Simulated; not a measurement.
# Sn4Rh2, PBE: a self-consistent calculation at fixed positions

Program: an electronic-structure code (development build), plane waves with its own PAW datasets. The cell is a slab in vacuum. It was generated, and needn't be a real material.

## Input

Lengths are in Å, energies in eV and positions fractional. Keys for the starting density, mixing and convergence are left out.

```yaml
crystal:
  lattice:
    - [5.290976, 0.0, 0.0]
    - [-1.449432, 5.061657, 0.0]
    - [0.0, 0.0, 15.066954]
  atoms:
    - { symbol: Sn, position: [0.71316, 0.572228, 0.038607] }
    - { symbol: Sn, position: [0.34912, 0.969588, 0.092396] }
    - { symbol: Sn, position: [0.797051, 0.848168, 0.242943] }
    - { symbol: Sn, position: [0.192199, 0.473721, 0.179388] }
    - { symbol: Rh, position: [0.888286, 0.105684, 0.080272] }
    - { symbol: Rh, position: [0.671137, 0.31274, 0.203939] }
kpoints:
  mp_grid: { grid: [4, 4, 1], shift: [0.5, 0.5, 0.0] }
magnetization:
  spin_polarized: false
scf:
  occupations: { method: fermi_dirac }
  lower_state_search: "off"
hamiltonian:
  pseudopotentials: { kind: paw }
  xc: pbe
basis:
  ecutwfc: 420
```

## Result

- Free energy: -36901.9119 eV per cell, -6150.3186 eV per atom (its zero depends on the PAW datasets)
- Energy extrapolated to zero smearing: -36901.8456 eV per cell
- Valence electrons: 90
- k-points at the start of the run: 8
- Spin: not polarised

Electrons near each atom are the smooth valence density's integral over a sphere (radii in Å: Sn 1.40, Rh 1.40). The spheres may overlap, only waves up to 11 Å⁻¹ are summed, and the values aren't ionic charges.

| Atom | Electrons |
|---|---|
| Sn 1 | 12.12 |
| Sn 2 | 12.29 |
| Sn 3 | 12.14 |
| Sn 4 | 12.30 |
| Rh 5 | 16.32 |
| Rh 6 | 16.29 |

Long-wave Fourier components of the smooth valence density, as the integral over the cell of the density times exp(-iG·r), in electrons:

| h k l | d, Å | Re | Im |
|---|---|---|---|
| 0 0 1 | 15.067 | 50.4 | -60.7 |
| 0 0 2 | 7.534 | -9.13 | -50.2 |
| 1 0 0 | 5.087 | 2.28 | 23.9 |
| 0 1 0 | 5.062 | 2.16 | -7.79 |
| 0 0 3 | 5.022 | -16.1 | -9.81 |
| 1 0 1 | 4.819 | 16.7 | 9.07 |
| 1 0 -1 | 4.819 | -13.6 | 11.8 |
| 0 1 1 | 4.798 | -3.78 | -5.53 |
| 0 1 -1 | 4.798 | 10.4 | -5.04 |
| 1 0 2 | 4.216 | 5.10 | -5.10 |
| 1 0 -2 | 4.216 | -3.16 | -1.81 |
| 1 -1 0 | 4.215 | 1.04 | 1.03 |
| 0 1 2 | 4.201 | -4.08 | -0.30 |
| 0 1 -2 | 4.201 | 16.6 | 7.12 |

This state isn't known to be the ground state.
